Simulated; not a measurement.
# Ir5Ba2LaS6, a composed functional: a self-consistent calculation at fixed positions

Program: an electronic-structure code (development build), plane waves with its own PAW datasets. The cell is a known structure type with other elements put in, at an estimated volume. It was generated, and needn't be a real material.

## Input

Lengths are in Å, energies in eV and positions fractional. Keys for the starting density, mixing and convergence are left out.

```yaml
crystal:
  lattice:
    - [0.0, 4.16761598, 0.0]
    - [6.85355509, -2.08380748, 0.0]
    - [0.92658244, 0.0, -11.01132533]
  atoms:
    - { symbol: Ir, position: [0.01946, 0.03892, 0.7454] }
    - { symbol: Ir, position: [0.98054, 0.96108, 0.2546] }
    - { symbol: Ir, position: [0.0, 0.0, 0.0] }
    - { symbol: Ba, position: [0.25106, 0.50212, 0.29239] }
    - { symbol: Ba, position: [0.74894, 0.49788, 0.70761] }
    - { symbol: La, position: [0.5, 0.0, 0.5] }
    - { symbol: S, position: [0.157, 0.314, 0.8984] }
    - { symbol: S, position: [0.843, 0.686, 0.1016] }
    - { symbol: S, position: [0.1336, 0.2672, 0.5515] }
    - { symbol: S, position: [0.8664, 0.7328, 0.4485] }
    - { symbol: Ir, position: [0.3505, 0.701, 0.96514] }
    - { symbol: Ir, position: [0.6495, 0.299, 0.03486] }
    - { symbol: S, position: [0.4136, 0.8272, 0.7437] }
    - { symbol: S, position: [0.5864, 0.1728, 0.2563] }
kpoints:
  mp_grid: { grid: [5, 3, 2], shift: [0.5, 0.5, 0.0] }
magnetization:
  spin_polarized: false
scf:
  occupations: { method: methfessel_paxton, width: 0.011 }
  lower_state_search: "off"
hamiltonian:
  pseudopotentials: { kind: paw }
  xc:
    exchange: { pbe: { weight: 1.0, kappa: 0.66, mu: 0.2513 } }
    correlation: pbe
basis:
  ecutwfc: 420
```

## Result

- Free energy: -83554.6325 eV per cell, -5968.1880 eV per atom (its zero depends on the PAW datasets)
- Energy extrapolated to zero smearing: -83554.6324 eV per cell
- Valence electrons: 152
- k-points at the start of the run: 16
- Spin: not polarised

Electrons near each atom are the smooth valence density's integral over a sphere (radii in Å: Ir 1.40, Ba 1.40, La 1.40, S 1.32). The spheres may overlap, only waves up to 11 Å⁻¹ are summed, and the values aren't ionic charges.

| Atom | Electrons |
|---|---|
| Ir 1 | 15.74 |
| Ir 2 | 15.74 |
| Ir 3 | 15.86 |
| Ba 4 | 7.39 |
| Ba 5 | 7.39 |
| La 6 | 8.27 |
| S 7 | 5.43 |
| S 8 | 5.43 |
| S 9 | 5.40 |
| S 10 | 5.40 |
| Ir 11 | 15.64 |
| Ir 12 | 15.64 |
| S 13 | 5.37 |
| S 14 | 5.37 |

Long-wave Fourier components of the smooth valence density, as its integral over the cell times exp(-iG·r), in electrons:

| h k l | d, Å | Re | Im |
|---|---|---|---|
| 0 0 1 | 11.011 | 30.2 | 0.00 |
| 0 1 0 | 6.829 | 28.4 | 0.00 |
| 0 1 1 | 6.035 | -0.36 | 0.00 |
| 0 1 -1 | 5.597 | -2.20 | 0.00 |
| 0 0 2 | 5.506 | 8.56 | 0.00 |
| 0 1 2 | 4.473 | -16.7 | 0.00 |
| 0 1 -2 | 4.121 | -0.36 | 0.00 |
| 1 0 0 | 3.986 | 19.2 | 0.00 |
| 1 -1 0 | 3.986 | 19.2 | 0.00 |
| 1 0 1 | 3.778 | 8.29 | 0.00 |
| 1 -1 -1 | 3.778 | 8.29 | 0.00 |
| 1 0 -1 | 3.719 | -4.93 | 0.00 |
| 1 -1 1 | 3.719 | -4.93 | 0.00 |
| 0 0 3 | 3.670 | 28.1 | 0.00 |

This state isn't known to be the ground state.
